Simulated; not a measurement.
# TiNiO3, a composed functional: a self-consistent calculation at fixed positions

Program: an electronic-structure code (development build), plane waves with its own PAW datasets. The cell is a known structure type with other elements put in, at an estimated volume. It was generated, and needn't be a real material.

## Input

Lengths are in Å, energies in eV and positions fractional. Keys for the starting density, mixing and convergence are left out.

```yaml
crystal:
  lattice:
    - [-3.46538408, 0.0, 0.0]
    - [0.0, -2.46865484, 2.47740005]
    - [0.0, 2.46865484, 2.47740005]
  atoms:
    - { symbol: Ti, position: [0.0, 0.0, 0.0] }
    - { symbol: Ni, position: [0.5, 0.517, 0.517] }
    - { symbol: O, position: [0.0, 0.489, 0.489] }
    - { symbol: O, position: [0.5, 0.99233, 0.50453] }
    - { symbol: O, position: [0.5, 0.50453, 0.99233] }
kpoints:
  mp_grid: { grid: [5, 5, 5], shift: [0.0, 0.0, 0.0] }
magnetization:
  spin_polarized: false
scf:
  occupations: { method: fermi_dirac }
  lower_state_search: "off"
hamiltonian:
  pseudopotentials: { kind: paw }
  xc: { exchange: { b88: 0.54, rpw86: 0.46 }, correlation: lyp }
basis:
  ecutwfc: 420
```

## Result

- Free energy: -10081.2609 eV per cell, -2016.2522 eV per atom (its zero depends on the PAW datasets)
- Energy extrapolated to zero smearing: -10081.1990 eV per cell
- Valence electrons: 48
- k-points at the start of the run: 27
- Spin: not polarised

Electrons near each atom are the smooth valence density's integral over a sphere (radii in Å: Ti 1.40, Ni 1.38, O 0.95). The spheres may overlap, only waves up to 11 Å⁻¹ are summed, and the values aren't ionic charges.

| Atom | Electrons |
|---|---|
| Ti 1 | 10.51 |
| Ni 2 | 21.10 |
| O 3 | 5.88 |
| O 4 | 5.89 |
| O 5 | 5.89 |

Long-wave Fourier components of the smooth valence density, as the integral over the cell of the density times exp(-iG·r), in electrons:

| h k l | d, Å | Re | Im |
|---|---|---|---|
| 0 0 1 | 3.497 | -11.1 | 1.55 |
| 0 1 0 | 3.497 | -11.1 | 1.55 |
| 1 0 0 | 3.465 | -11.2 | 0.00 |
| 0 1 1 | 2.477 | 14.1 | -2.20 |
| 0 1 -1 | 2.469 | 14.4 | 0.00 |
| 1 0 1 | 2.462 | 14.3 | -1.87 |
| 1 0 -1 | 2.462 | 14.3 | 1.87 |
| 1 1 0 | 2.462 | 14.3 | -1.87 |
| 1 -1 0 | 2.462 | 14.3 | 1.87 |
| 1 1 1 | 2.015 | 3.85 | 2.80 |
| 1 -1 -1 | 2.015 | 3.85 | -2.80 |
| 1 1 -1 | 2.011 | 3.60 | 0.00 |
| 1 -1 1 | 2.011 | 3.60 | 0.00 |
| 0 0 2 | 1.749 | 20.5 | -1.52 |

This state isn't known to be the ground state. Spin polarisation was switched off, and a magnetic state may lie much lower.
